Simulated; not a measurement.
# Ni5Ga, a composed functional: a self-consistent calculation at fixed positions

Program: an electronic-structure code (development build), plane waves with its own PAW datasets. The cell is a known structure type with other elements put in, then strained and with its atoms displaced. It was generated, and needn't be a real material.

## Input

Lengths are in Å, energies in eV and positions fractional. Keys for the starting density, mixing and convergence are left out.

```yaml
crystal:
  lattice:
    - [2.343974, 4.048923, 0.027764]
    - [-2.399233, 4.080827, 0.086009]
    - [-0.047319, 0.053364, 3.887464]
  atoms:
    - { symbol: Ni, position: [0.302142, 0.343529, 0.97774] }
    - { symbol: Ni, position: [0.641745, 0.722822, 0.043511] }
    - { symbol: Ga, position: [0.99573, 0.009594, 0.062495] }
    - { symbol: Ni, position: [0.537211, 0.474546, 0.476328] }
    - { symbol: Ni, position: [0.545853, 0.953052, 0.548783] }
    - { symbol: Ni, position: [0.012941, 0.462269, 0.493854] }
kpoints:
  mp_grid: { grid: [3, 3, 3], shift: [0, 0, 0] }
magnetization:
  spin_polarized: false
scf:
  occupations: { method: gaussian, width: 0.0956 }
hamiltonian:
  pseudopotentials: { kind: paw }
  xc: { preset: r2scan0, exx: 0.28 }
basis:
  ecutwfc: 500
```

## Result

The hybrid ran on the mesh above. Its free energy and density were then corrected to a 5×5×5 mesh, by adding the change that an r2SCAN run showed between the two meshes.

- Free energy: -32995.1764 eV per cell, -5499.1961 eV per atom (its zero depends on the PAW datasets)
- Valence electrons: 103
- k-points at the start of the run: 14
- Spin: not polarised

Electrons near each atom are the smooth valence density's integral over a sphere (radii in Å: Ni 1.38, Ga 1.40). The spheres may overlap, only waves up to 11 Å⁻¹ are summed, and the values aren't ionic charges.

| Atom | Electrons |
|---|---|
| Ni 1 | 17.92 |
| Ni 2 | 18.22 |
| Ga 3 | 11.76 |
| Ni 4 | 18.03 |
| Ni 5 | 18.19 |
| Ni 6 | 18.09 |

Long-wave Fourier components of the smooth valence density, as its integral over the cell times exp(-iG·r), in electrons:

| h k l | d, Å | Re | Im |
|---|---|---|---|
| 0 1 0 | 4.119 | -16.2 | 0.14 |
| 1 0 0 | 4.073 | -18.6 | 4.36 |
| 1 1 0 | 4.064 | -24.4 | -3.35 |
| 0 0 1 | 3.885 | -5.55 | -4.14 |
| 0 1 1 | 2.877 | 15.8 | 5.24 |
| 1 1 1 | 2.848 | -0.22 | -3.93 |
| 1 0 -1 | 2.821 | 3.55 | -3.78 |
| 1 0 1 | 2.801 | 11.4 | -11.9 |
| 0 1 -1 | 2.778 | 8.96 | 0.16 |
| 1 1 -1 | 2.771 | 8.67 | 11.1 |
| 1 -1 0 | 2.371 | 19.5 | 15.3 |
| 1 2 0 | 2.365 | 17.5 | -6.18 |
| 2 1 0 | 2.339 | 19.0 | 2.75 |
| 0 2 0 | 2.059 | 21.4 | 19.8 |

This state isn't known to be the ground state.
